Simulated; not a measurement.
# Si2Er, a composed functional: a self-consistent calculation at fixed positions

Program: an electronic-structure code (development build), plane waves with its own PAW datasets. The cell is a known structure type with other elements put in, at an estimated volume. It was generated, and needn't be a real material.

## Input

Lengths are in Å, energies in eV and positions fractional. Keys for the starting density, mixing and convergence are left out.

```yaml
crystal:
  lattice:
    - [3.766769, 0.0, 0.0]
    - [-1.883385, 3.26212, 0.0]
    - [0.0, 0.0, 4.0505]
  atoms:
    - { symbol: Si, position: [0.3333, 0.6667, 0.5] }
    - { symbol: Si, position: [0.6666, 0.3333, 0.5] }
    - { symbol: Er, position: [0.0, 0.0, 0.0], spin: 3.0 }
kpoints:
  mp_grid: { grid: [6, 6, 5], shift: [0, 0, 0] }
magnetization:
  spin_polarized: true
scf:
  occupations: { method: gaussian, width: 0.0359 }
hamiltonian:
  pseudopotentials: { kind: paw }
  xc:
    exchange: hjs_pbesol
    correlation: pbesol
    exx: { coeff: 0.207, omega: 0.196 }
basis:
  ecutwfc: 420
```

## Result

- Free energy: -13249.9997 eV per cell, -4416.6666 eV per atom (its zero depends on the PAW datasets)
- Energy extrapolated to zero smearing: -13249.9996 eV per cell
- Valence electrons: 30
- k-points at the start of the run: 39
- Spin: collinear
- Total spin moment of the cell: about 2.9 μB

Electrons near each atom are the smooth valence density's integral over a sphere (radii in Å: Si 1.40, Er 1.40). The spheres may overlap, only waves up to 11 Å⁻¹ are summed, and the values aren't ionic charges. The spin moments are the program's own, from other spheres that don't overlap.

| Atom | Electrons | Spin moment, μB |
|---|---|---|
| Si 1 | 4.09 | -0.01 |
| Si 2 | 4.09 | -0.01 |
| Er 3 | 20.00 | 2.96 |

Long-wave Fourier components of the smooth valence density, as its integral over the cell times exp(-iG·r), in electrons:

| h k l | d, Å | Re | Im |
|---|---|---|---|
| 0 0 1 | 4.051 | 12.9 | 0.00 |
| 0 1 0 | 3.262 | 13.8 | 0.00 |
| 1 0 0 | 3.262 | 13.8 | 0.00 |
| 1 -1 0 | 3.262 | 13.8 | 0.00 |
| 0 1 1 | 2.541 | 13.3 | 0.00 |
| 0 1 -1 | 2.541 | 13.3 | 0.00 |
| 1 0 1 | 2.541 | 13.3 | 0.00 |
| 1 0 -1 | 2.541 | 13.3 | 0.00 |
| 1 -1 1 | 2.541 | 13.3 | 0.00 |
| 1 -1 -1 | 2.541 | 13.3 | 0.00 |
| 0 0 2 | 2.025 | 10.3 | 0.00 |
| 1 1 0 | 1.883 | 9.22 | 0.00 |
| 1 -2 0 | 1.883 | 9.22 | 0.00 |
| 2 -1 0 | 1.883 | 9.22 | 0.00 |

This state isn't known to be the ground state. An open f shell has many self-consistent states, and a run often ends in a higher one.
